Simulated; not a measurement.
# Sn2NdRh2, PBE: a self-consistent calculation at fixed positions

Program: an electronic-structure code (development build), plane waves with its own PAW datasets. The cell is a known structure type with other elements put in, then strained and with its atoms displaced. It was generated, and needn't be a real material.

## Input

Lengths are in Å, energies in eV and positions fractional. Keys for the starting density, mixing and convergence are left out.

```yaml
crystal:
  lattice:
    - [0.016025, 4.55384, -0.036419]
    - [4.544232, 0.016025, 0.00077]
    - [2.279245, 2.32671, -5.126209]
  atoms:
    - { symbol: Sn, position: [0.358782, 0.396294, 0.249078] }
    - { symbol: Sn, position: [0.601509, 0.64244, 0.767745] }
    - { symbol: Nd, position: [0.992023, 0.011884, 0.994108] }
    - { symbol: Rh, position: [0.781646, 0.267955, 0.495706] }
    - { symbol: Rh, position: [0.287639, 0.744491, 0.479022] }
kpoints:
  mp_grid: { grid: [4, 4, 4], shift: [0.5, 0.5, 0.5] }
magnetization:
  spin_polarized: false
scf:
  occupations: { method: fermi_dirac }
  lower_state_search: "off"
hamiltonian:
  pseudopotentials: { kind: paw }
  xc: pbe
basis:
  ecutwfc: 420
```

## Result

- Free energy: -32185.3924 eV per cell, -6437.0785 eV per atom (its zero depends on the PAW datasets)
- Energy extrapolated to zero smearing: -32185.0358 eV per cell
- Valence electrons: 76
- k-points at the start of the run: 32
- Spin: not polarised

Electrons near each atom are the smooth valence density's integral over a sphere (radii in Å: Sn 1.40, Nd 1.40, Rh 1.40). The spheres may overlap, only waves up to 11 Å⁻¹ are summed, and the values aren't ionic charges.

| Atom | Electrons |
|---|---|
| Sn 1 | 12.78 |
| Sn 2 | 12.60 |
| Nd 3 | 11.44 |
| Rh 4 | 16.32 |
| Rh 5 | 16.32 |

Long-wave Fourier components of the smooth valence density, as its integral over the cell times exp(-iG·r), in electrons:

| h k l | d, Å | Re | Im |
|---|---|---|---|
| 0 0 1 | 5.108 | -17.0 | -1.97 |
| 1 0 1 | 4.184 | -6.89 | -0.16 |
| 0 1 0 | 4.153 | -7.52 | 1.19 |
| 0 1 1 | 4.151 | -2.55 | 2.43 |
| 1 0 0 | 4.134 | -6.18 | -1.27 |
| 1 1 1 | 3.228 | 2.09 | 3.25 |
| 1 -1 0 | 3.205 | 1.48 | 9.15 |
| 1 0 2 | 2.748 | 17.0 | 0.80 |
| 1 1 2 | 2.743 | 26.4 | -1.76 |
| 1 -1 1 | 2.729 | 25.9 | -0.94 |
| 0 1 -1 | 2.726 | 15.8 | -1.35 |
| 0 1 2 | 2.724 | 11.3 | -2.54 |
| 1 1 0 | 2.715 | 25.1 | -5.11 |
| 1 0 -1 | 2.706 | 16.4 | 1.36 |

This state isn't known to be the ground state.
